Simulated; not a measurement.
# Sb4Br2O6, a composed functional: a self-consistent calculation at fixed positions

Program: an electronic-structure code (development build), plane waves with its own PAW datasets. The cell is a known structure type with other elements put in, then strained and with its atoms displaced. It was generated, and needn't be a real material.

## Input

Lengths are in Å, energies in eV and positions fractional. Keys for the starting density, mixing and convergence are left out.

```yaml
crystal:
  lattice:
    - [6.153058, -0.136654, 0.119136]
    - [-0.242574, 11.014664, -0.099981]
    - [0.074965, -0.035442, 3.687112]
  atoms:
    - { symbol: Sb, position: [0.185193, 0.549344, 0.009972] }
    - { symbol: Sb, position: [0.812385, 0.448457, 0.009643] }
    - { symbol: Sb, position: [0.806243, 0.054221, 0.978388] }
    - { symbol: Sb, position: [0.194434, 0.947313, 0.995816] }
    - { symbol: Br, position: [0.453646, 0.248064, 0.507078] }
    - { symbol: Br, position: [0.555645, 0.754681, 0.499027] }
    - { symbol: O, position: [0.493782, 0.129, 0.870946] }
    - { symbol: O, position: [0.505603, 0.869889, 0.863695] }
    - { symbol: O, position: [0.490718, 0.627137, 0.893795] }
    - { symbol: O, position: [0.513366, 0.370098, 0.884668] }
    - { symbol: O, position: [0.732716, 0.247798, 0.432759] }
    - { symbol: O, position: [0.263324, 0.747146, 0.450625] }
kpoints:
  mp_grid: { grid: [3, 2, 5], shift: [0.0, 0.0, 0.0] }
magnetization:
  spin_polarized: false
scf:
  occupations: { method: cold, width: 0.0432 }
  lower_state_search: "off"
hamiltonian:
  pseudopotentials: { kind: paw }
  xc: { exchange: { rpbe: 0.62, rpw86: 0.38 }, correlation: lyp }
basis:
  ecutwfc: 420
```

## Result

- Free energy: -35027.9517 eV per cell, -2918.9960 eV per atom (its zero depends on the PAW datasets)
- Energy extrapolated to zero smearing: -35027.9504 eV per cell
- Valence electrons: 110
- k-points at the start of the run: 16
- Spin: not polarised

Electrons near each atom are the smooth valence density's integral over a sphere (radii in Å: Sb 1.40, Br 1.40, O 0.95). The spheres may overlap, only waves up to 11 Å⁻¹ are summed, and the values aren't ionic charges.

| Atom | Electrons |
|---|---|
| Sb 1 | 13.09 |
| Sb 2 | 13.10 |
| Sb 3 | 12.94 |
| Sb 4 | 12.93 |
| Br 5 | 6.75 |
| Br 6 | 6.55 |
| O 7 | 5.59 |
| O 8 | 5.62 |
| O 9 | 5.58 |
| O 10 | 5.62 |
| O 11 | 5.65 |
| O 12 | 5.57 |

Long-wave Fourier components of the smooth valence density, as its integral over the cell times exp(-iG·r), in electrons:

| h k l | d, Å | Re | Im |
|---|---|---|---|
| 0 1 0 | 11.005 | -0.01 | -0.34 |
| 1 0 0 | 6.145 | -14.9 | 0.47 |
| 0 2 0 | 5.503 | 17.0 | -0.12 |
| 1 -1 0 | 5.468 | -24.0 | -0.15 |
| 1 1 0 | 5.268 | 21.3 | 0.19 |
| 1 -2 0 | 4.191 | 23.2 | -0.34 |
| 1 2 0 | 4.013 | 21.7 | -0.57 |
| 0 0 1 | 3.685 | 38.6 | 10.5 |
| 0 3 0 | 3.668 | -1.39 | -0.31 |
| 0 1 -1 | 3.512 | -1.19 | -3.66 |
| 0 1 1 | 3.476 | -1.00 | 2.80 |
| 1 0 1 | 3.216 | 6.23 | -12.2 |
| 1 -3 0 | 3.212 | -21.6 | -0.01 |
| 1 -1 1 | 3.119 | -5.12 | 3.15 |

This state isn't known to be the ground state.
